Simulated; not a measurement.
# Hg2Mn2, PBE with spin-orbit coupling: a self-consistent calculation at fixed positions

Program: an electronic-structure code (development build), plane waves with its own PAW datasets. The cell is strained, with displaced atoms. It was generated, and needn't be a real material.

## Input

Lengths are in Å, energies in eV and positions fractional. Keys for the starting density, mixing and convergence are left out.

```yaml
crystal:
  lattice:
    - [3.11434, -0.028081, -3.434597]
    - [0.014425, 3.334687, 0.042185]
    - [3.199028, 0.056931, 3.518646]
  atoms:
    - { symbol: Hg, position: [0.988639, 0.012353, 0.984809] }
    - { symbol: Hg, position: [0.490577, 0.006858, 0.485866] }
    - { symbol: Mn, position: [0.995121, 0.516551, 0.502912], spin: 4.5, spin_axis: [0.67265, 0.01197, 0.73986] }
    - { symbol: Mn, position: [0.516185, 0.484319, 0.007294], spin: -4.5, spin_axis: [0.67265, 0.01197, 0.73986] }
kpoints:
  mp_grid: { grid: [4, 5, 4], shift: [0.0, 0.5, 0.5] }
magnetization:
  noncollinear: true
  spin_orbit: true
scf:
  occupations: { method: methfessel_paxton, width: 0.0134 }
hamiltonian:
  pseudopotentials: { kind: paw_fr }
  xc: pbe
basis:
  ecutwfc: 420
```

## Result

- Free energy: -35504.8566 eV per cell, -8876.2142 eV per atom (its zero depends on the PAW datasets)
- Energy extrapolated to zero smearing: -35504.8566 eV per cell
- Valence electrons: 70
- k-points at the start of the run: 80
- Spin: spinor wavefunctions
- Total spin moment of the cell: about (2.9, -0.9, -7.0) μB

Electrons near each atom are the smooth valence density's integral over a sphere (radii in Å: Hg 1.40, Mn 1.40). The spheres may overlap, only waves up to 11 Å⁻¹ are summed, and the values aren't ionic charges. The spin moments are the program's own, under a smooth weight round each atom that overlaps its neighbours', so an atom can show some of a neighbour's spin and they needn't add up to the total.

| Atom | Electrons | Spin moment (x, y, z), μB |
|---|---|---|
| Hg 1 | 18.71 | 0.00, 0.00, 0.00 |
| Hg 2 | 18.70 | 0.00, 0.00, 0.00 |
| Mn 3 | 14.04 | 1.38, -0.41, -3.24 |
| Mn 4 | 14.05 | 1.31, -0.44, -3.25 |

Long-wave Fourier components of the smooth valence density, as its integral over the cell times exp(-iG·r), in electrons:

| h k l | d, Å | Re | Im |
|---|---|---|---|
| 0 0 1 | 4.732 | -0.02 | -0.24 |
| 1 0 0 | 4.615 | 0.05 | 1.86 |
| 1 0 -1 | 3.475 | 5.44 | -0.67 |
| 0 1 0 | 3.334 | 5.18 | -1.58 |
| 1 0 1 | 3.156 | 4.51 | 5.55 |
| 0 1 1 | 2.756 | -0.05 | -2.04 |
| 1 -1 0 | 2.716 | -0.18 | -2.71 |
| 0 1 -1 | 2.696 | 0.00 | -2.69 |
| 1 1 0 | 2.689 | 0.03 | 0.42 |
| 1 -1 -1 | 2.436 | 37.9 | 0.67 |
| 1 1 -1 | 2.377 | 37.0 | -1.81 |
| 0 0 2 | 2.366 | 36.6 | 2.45 |
| 2 0 0 | 2.307 | 35.6 | 1.26 |
| 1 1 1 | 2.302 | 35.8 | 0.62 |

This state isn't known to be the ground state.
